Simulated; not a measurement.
# Ge2BLi4, r2SCAN: a self-consistent calculation at fixed positions

Program: an electronic-structure code (development build), plane waves with its own PAW datasets. The cell matches entry 2020535 of the Crystallography Open Database, at 1.041 times its volume per atom.

## Input

Lengths are in Å, energies in eV and positions fractional. Keys for the starting density, mixing and convergence are left out.

```yaml
crystal:
  lattice:
    - [4.520036, 0.0, 0.0]
    - [-2.260018, 3.914473, 0.0]
    - [-2.260018, 1.304824, 6.188354]
  atoms:
    - { symbol: Ge, position: [0.40695, 0.59305, 0.22085] }
    - { symbol: Ge, position: [0.26645, 0.73355, 0.79935] }
    - { symbol: B, position: [0.1244, 0.8756, 0.3732] }
    - { symbol: Li, position: [0.836, 0.164, 0.508] }
    - { symbol: Li, position: [0.7006, 0.2994, 0.1018] }
    - { symbol: Li, position: [0.9967, 0.0033, 0.9901] }
    - { symbol: Li, position: [0.541, 0.459, 0.623] }
kpoints:
  mp_grid: { grid: [5, 5, 3], shift: [0.5, 0.5, 0.5] }
magnetization:
  spin_polarized: false
scf:
  occupations: { method: fermi_dirac }
  lower_state_search: "off"
hamiltonian:
  pseudopotentials: { kind: paw }
  xc: r2scan
basis:
  ecutwfc: 500
```

## Result

- Free energy: -9581.7650 eV per cell, -1368.8236 eV per atom (its zero depends on the PAW datasets)
- Energy extrapolated to zero smearing: -9581.7191 eV per cell
- Valence electrons: 43
- k-points at the start of the run: 24
- Spin: not polarised

Electrons near each atom are the smooth valence density's integral over a sphere (radii in Å: Ge 1.40, B 1.15, Li 1.40). The spheres may overlap, only waves up to 11 Å⁻¹ are summed, and the values aren't ionic charges.

| Atom | Electrons |
|---|---|
| Ge 1 | 12.84 |
| Ge 2 | 12.83 |
| B 3 | 2.18 |
| Li 4 | 2.57 |
| Li 5 | 2.67 |
| Li 6 | 2.72 |
| Li 7 | 2.70 |

Long-wave Fourier components of the smooth valence density, as its integral over the cell times exp(-iG·r), in electrons:

| h k l | d, Å | Re | Im |
|---|---|---|---|
| 0 0 1 | 6.188 | 4.66 | -1.53 |
| 1 -1 -1 | 3.830 | -8.44 | 13.9 |
| 1 0 0 | 3.830 | -8.44 | -13.9 |
| 0 1 0 | 3.830 | -8.44 | 13.9 |
| 1 0 -1 | 3.607 | -5.03 | -9.95 |
| 1 -1 0 | 3.607 | -5.03 | 9.96 |
| 0 1 1 | 3.607 | -5.03 | 9.95 |
| 0 0 2 | 3.094 | -13.0 | 0.05 |
| 1 0 1 | 2.992 | 3.21 | 1.83 |
| 1 -1 -2 | 2.992 | 3.20 | -1.84 |
| 0 1 -1 | 2.992 | 3.21 | -1.83 |
| 0 1 2 | 2.694 | 3.88 | -8.78 |
| 1 0 -2 | 2.694 | 3.88 | 8.78 |
| 1 -1 1 | 2.694 | 3.88 | -8.79 |

This state isn't known to be the ground state.
